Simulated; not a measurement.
# Os2P4, PBEsol: a self-consistent calculation at fixed positions

Program: an electronic-structure code (development build), plane waves with its own PAW datasets. The cell is a known structure type with other elements put in, then strained and with its atoms displaced. It was generated, and needn't be a real material.

## Input

Lengths are in Å, energies in eV and positions fractional. Keys for the starting density, mixing and convergence are left out.

```yaml
crystal:
  lattice:
    - [5.149331, 0.100296, 0.044641]
    - [0.114725, 6.035883, -0.138694]
    - [0.024853, -0.067503, 2.848744]
  atoms:
    - { symbol: Os, position: [0.00403, 0.992652, 0.998587] }
    - { symbol: Os, position: [0.514127, 0.512527, 0.58437] }
    - { symbol: P, position: [0.142191, 0.377109, 0.039446] }
    - { symbol: P, position: [0.868387, 0.618585, 0.041415] }
    - { symbol: P, position: [0.67314, 0.13799, 0.467616] }
    - { symbol: P, position: [0.342319, 0.85049, 0.462463] }
kpoints:
  mp_grid: { grid: [4, 3, 6], shift: [0.5, 0.5, 0.5] }
magnetization:
  spin_polarized: false
scf:
  occupations: { method: fermi_dirac }
  lower_state_search: "off"
hamiltonian:
  pseudopotentials: { kind: paw }
  xc: pbesol
basis:
  ecutwfc: 420
```

## Result

- Free energy: -25464.1694 eV per cell, -4244.0282 eV per atom (its zero depends on the PAW datasets)
- Energy extrapolated to zero smearing: -25464.1524 eV per cell
- Valence electrons: 52
- k-points at the start of the run: 36
- Spin: not polarised

Electrons near each atom are the smooth valence density's integral over a sphere (radii in Å: Os 1.40, P 1.39). The spheres may overlap, only waves up to 11 Å⁻¹ are summed, and the values aren't ionic charges.

| Atom | Electrons |
|---|---|
| Os 1 | 15.32 |
| Os 2 | 15.27 |
| P 3 | 5.01 |
| P 4 | 5.24 |
| P 5 | 4.93 |
| P 6 | 5.04 |

Long-wave Fourier components of the smooth valence density, as the integral over the cell of the density times exp(-iG·r), in electrons:

| h k l | d, Å | Re | Im |
|---|---|---|---|
| 0 1 0 | 6.027 | -0.74 | 1.82 |
| 1 0 0 | 5.146 | 1.04 | 0.87 |
| 1 1 0 | 3.991 | 19.3 | -1.61 |
| 1 -1 0 | 3.840 | 17.4 | -0.49 |
| 0 2 0 | 3.014 | 17.4 | -0.66 |
| 0 0 1 | 2.846 | 1.17 | 3.04 |
| 1 2 0 | 2.646 | 4.49 | 2.51 |
| 0 1 -1 | 2.622 | 11.6 | 3.53 |
| 2 0 0 | 2.573 | 13.5 | -1.59 |
| 1 -2 0 | 2.557 | -3.10 | -1.11 |
| 0 1 1 | 2.528 | 10.6 | -3.84 |
| 1 0 1 | 2.510 | 15.9 | -4.68 |
| 1 0 -1 | 2.471 | 16.2 | 2.92 |
| 2 1 0 | 2.401 | -2.62 | 1.90 |

This state isn't known to be the ground state.
